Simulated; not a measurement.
# Ru2BiO6Na7, r2SCAN: a self-consistent calculation at fixed positions

Program: an electronic-structure code (development build), plane waves with its own PAW datasets. The cell is a known structure type with other elements put in, at an estimated volume. It was generated, and needn't be a real material.

## Input

Lengths are in Å, energies in eV and positions fractional. Keys for the starting density, mixing and convergence are left out.

```yaml
crystal:
  lattice:
    - [0.0, 4.315889, 0.0]
    - [5.349, -2.157944, 0.0]
    - [0.191897, 0.0, -10.570998]
  atoms:
    - { symbol: Ru, position: [0.5833, 0.1666, 0.7589] }
    - { symbol: Ru, position: [0.4167, 0.8334, 0.2411] }
    - { symbol: Bi, position: [0.0, 0.0, 0.0] }
    - { symbol: O, position: [0.6755, 0.351, 0.6058] }
    - { symbol: O, position: [0.3245, 0.649, 0.3942] }
    - { symbol: O, position: [0.3158, 0.6316, 0.1069] }
    - { symbol: O, position: [0.6842, 0.3684, 0.8931] }
    - { symbol: Na, position: [0.2728, 0.5456, 0.8967] }
    - { symbol: Na, position: [0.7272, 0.4544, 0.1033] }
    - { symbol: Na, position: [0.5, 0.0, 0.5] }
    - { symbol: Na, position: [0.8531, 0.7062, 0.7227] }
    - { symbol: Na, position: [0.1469, 0.2938, 0.2773] }
    - { symbol: O, position: [0.417, 0.834, 0.7323] }
    - { symbol: O, position: [0.583, 0.166, 0.2677] }
    - { symbol: Na, position: [0.2352, 0.4704, 0.5934] }
    - { symbol: Na, position: [0.7648, 0.5296, 0.4066] }
kpoints:
  mp_grid: { grid: [5, 4, 2], shift: [0.5, 0.0, 0.0] }
magnetization:
  spin_polarized: false
scf:
  occupations: { method: fermi_dirac, width: 0.0179 }
  lower_state_search: "off"
hamiltonian:
  pseudopotentials: { kind: paw }
  xc: r2scan
basis:
  ecutwfc: 500
```

## Result

- Free energy: -38023.9250 eV per cell, -2376.4953 eV per atom (its zero depends on the PAW datasets)
- Energy extrapolated to zero smearing: -38023.9146 eV per cell
- Valence electrons: 146
- k-points at the start of the run: 22
- Spin: not polarised

Electrons near each atom are the smooth valence density's integral over a sphere (radii in Å: Ru 1.40, Bi 1.40, O 0.95, Na 1.40). The spheres may overlap, only waves up to 11 Å⁻¹ are summed, and the values aren't ionic charges.

| Atom | Electrons |
|---|---|
| Ru 1 | 16.02 |
| Ru 2 | 16.02 |
| Bi 3 | 12.76 |
| O 4 | 5.76 |
| O 5 | 5.76 |
| O 6 | 5.71 |
| O 7 | 5.71 |
| Na 8 | 8.47 |
| Na 9 | 8.47 |
| Na 10 | 8.49 |
| Na 11 | 8.52 |
| Na 12 | 8.52 |
| O 13 | 5.76 |
| O 14 | 5.76 |
| Na 15 | 8.51 |
| Na 16 | 8.51 |

Long-wave Fourier components of the smooth valence density, as its integral over the cell times exp(-iG·r), in electrons:

| h k l | d, Å | Re | Im |
|---|---|---|---|
| 0 0 1 | 10.571 | 2.39 | 0.00 |
| 0 1 0 | 5.348 | -10.5 | 0.00 |
| 0 0 2 | 5.285 | -17.1 | 0.00 |
| 0 1 1 | 4.807 | 12.4 | 0.00 |
| 0 1 -1 | 4.738 | -2.79 | 0.00 |
| 1 0 0 | 4.002 | -27.1 | 0.00 |
| 1 -1 0 | 4.002 | -27.1 | 0.00 |
| 0 1 2 | 3.794 | -6.74 | 0.00 |
| 1 0 1 | 3.752 | 0.94 | 0.00 |
| 1 -1 -1 | 3.752 | 0.94 | 0.00 |
| 1 -1 1 | 3.735 | 25.3 | 0.00 |
| 1 0 -1 | 3.735 | 25.3 | 0.00 |
| 0 1 -2 | 3.726 | -9.56 | 0.00 |
| 0 0 3 | 3.524 | 6.25 | 0.00 |

This state isn't known to be the ground state.
